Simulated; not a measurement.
# AlCu2Mn, r2SCAN: a self-consistent calculation at fixed positions

Program: an electronic-structure code (development build), plane waves with its own PAW datasets. The cell is strained, with displaced atoms. It was generated, and needn't be a real material.

## Input

Lengths are in Å, energies in eV and positions fractional. Keys for the starting density, mixing and convergence are left out.

```yaml
crystal:
  lattice:
    - [-0.009928, 2.942939, 2.923937]
    - [2.946889, -0.007033, 2.921042]
    - [2.943098, 2.936254, -0.003242]
  atoms:
    - { symbol: Al, position: [0.996402, 0.998348, 0.020291] }
    - { symbol: Cu, position: [0.217405, 0.277598, 0.230436] }
    - { symbol: Cu, position: [0.827097, 0.771273, 0.685573] }
    - { symbol: Mn, position: [0.481254, 0.567312, 0.454113] }
kpoints:
  mp_grid: { grid: [5, 5, 5], shift: [0.0, 0.0, 0.0] }
magnetization:
  spin_polarized: false
scf:
  occupations: { method: fermi_dirac }
  lower_state_search: "off"
hamiltonian:
  pseudopotentials: { kind: paw }
  xc: r2scan
basis:
  ecutwfc: 500
```

## Result

- Free energy: -17705.2371 eV per cell, -4426.3093 eV per atom (its zero depends on the PAW datasets)
- Energy extrapolated to zero smearing: -17705.1405 eV per cell
- Valence electrons: 56
- k-points at the start of the run: 63
- Spin: not polarised

Electrons near each atom are the smooth valence density's integral over a sphere (radii in Å: Al 1.40, Cu 1.40, Mn 1.40). The spheres may overlap, only waves up to 11 Å⁻¹ are summed, and the values aren't ionic charges.

| Atom | Electrons |
|---|---|
| Al 1 | 2.44 |
| Cu 2 | 18.92 |
| Cu 3 | 18.99 |
| Mn 4 | 14.71 |

Long-wave Fourier components of the smooth valence density, as its integral over the cell times exp(-iG·r), in electrons:

| h k l | d, Å | Re | Im |
|---|---|---|---|
| 1 0 0 | 3.401 | -0.03 | -2.77 |
| 0 1 0 | 3.397 | -9.99 | 4.75 |
| 0 0 1 | 3.391 | -14.1 | -4.47 |
| 1 1 1 | 3.386 | -16.0 | 0.27 |
| 0 1 1 | 2.950 | -17.7 | -4.63 |
| 1 0 1 | 2.943 | -18.2 | 0.52 |
| 1 1 0 | 2.924 | -15.9 | 4.85 |
| 1 -1 0 | 2.088 | 28.4 | 4.30 |
| 1 0 -1 | 2.079 | 26.5 | -9.43 |
| 1 1 2 | 2.079 | 30.0 | 7.53 |
| 1 2 1 | 2.075 | 29.5 | -7.47 |
| 0 1 -1 | 2.075 | 26.9 | -14.4 |
| 2 1 1 | 2.074 | 27.4 | -2.60 |
| 1 -1 -1 | 1.780 | -16.2 | 0.81 |

This state isn't known to be the ground state.
